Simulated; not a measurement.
# Hg6Os2, PBE: a self-consistent calculation at fixed positions

Program: an electronic-structure code (development build), plane waves with its own PAW datasets. The cell is a known structure type with other elements put in, then strained and with its atoms displaced. It was generated, and needn't be a real material.

## Input

Lengths are in Å, energies in eV and positions fractional. Keys for the starting density, mixing and convergence are left out.

```yaml
crystal:
  lattice:
    - [5.740449, 0.03625, 0.013614]
    - [0.03625, 5.741904, -0.009468]
    - [0.013614, -0.009468, 5.708102]
  atoms:
    - { symbol: Hg, position: [0.273751, 0.968759, 0.485457] }
    - { symbol: Hg, position: [0.496666, 0.745976, 0.017115] }
    - { symbol: Hg, position: [0.759866, 0.004686, 0.484673] }
    - { symbol: Hg, position: [0.497334, 0.216818, 0.029893] }
    - { symbol: Hg, position: [0.010558, 0.492658, 0.762295] }
    - { symbol: Hg, position: [0.976884, 0.517119, 0.260174] }
    - { symbol: Os, position: [0.005187, 0.020105, 0.022509] }
    - { symbol: Os, position: [0.466204, 0.504775, 0.518641] }
kpoints:
  mp_grid: { grid: [3, 3, 3], shift: [0.0, 0.0, 0.0] }
magnetization:
  spin_polarized: false
scf:
  occupations: { method: fermi_dirac }
  lower_state_search: "off"
hamiltonian:
  pseudopotentials: { kind: paw }
  xc: pbe
basis:
  ecutwfc: 420
```

## Result

- Free energy: -105640.9985 eV per cell, -13205.1248 eV per atom (its zero depends on the PAW datasets)
- Energy extrapolated to zero smearing: -105640.8403 eV per cell
- Valence electrons: 152
- k-points at the start of the run: 14
- Spin: not polarised

Electrons near each atom are the smooth valence density's integral over a sphere (radii in Å: Hg 1.40, Os 1.40). The spheres may overlap, only waves up to 11 Å⁻¹ are summed, and the values aren't ionic charges.

| Atom | Electrons |
|---|---|
| Hg 1 | 18.54 |
| Hg 2 | 18.52 |
| Hg 3 | 18.51 |
| Hg 4 | 18.53 |
| Hg 5 | 18.51 |
| Hg 6 | 18.50 |
| Os 7 | 14.33 |
| Os 8 | 14.33 |

Long-wave Fourier components of the smooth valence density, as its integral over the cell times exp(-iG·r), in electrons:

| h k l | d, Å | Re | Im |
|---|---|---|---|
| 0 1 0 | 5.742 | 2.82 | 3.00 |
| 1 0 0 | 5.740 | -1.42 | -2.45 |
| 0 0 1 | 5.708 | -0.06 | -8.68 |
| 1 1 0 | 4.085 | -8.25 | -0.43 |
| 1 0 1 | 4.057 | -2.45 | 2.87 |
| 0 1 -1 | 4.055 | -5.81 | 2.43 |
| 0 1 1 | 4.041 | -3.51 | -10.4 |
| 1 0 -1 | 4.038 | -9.30 | -0.57 |
| 1 -1 0 | 4.034 | -14.6 | 2.99 |
| 1 1 1 | 3.324 | -4.53 | -3.70 |
| 1 1 -1 | 3.321 | -4.23 | -3.79 |
| 1 -1 1 | 3.303 | -4.24 | -1.32 |
| 1 -1 -1 | 3.285 | 7.51 | -1.73 |
| 0 2 0 | 2.871 | 40.7 | -5.75 |

This state isn't known to be the ground state.
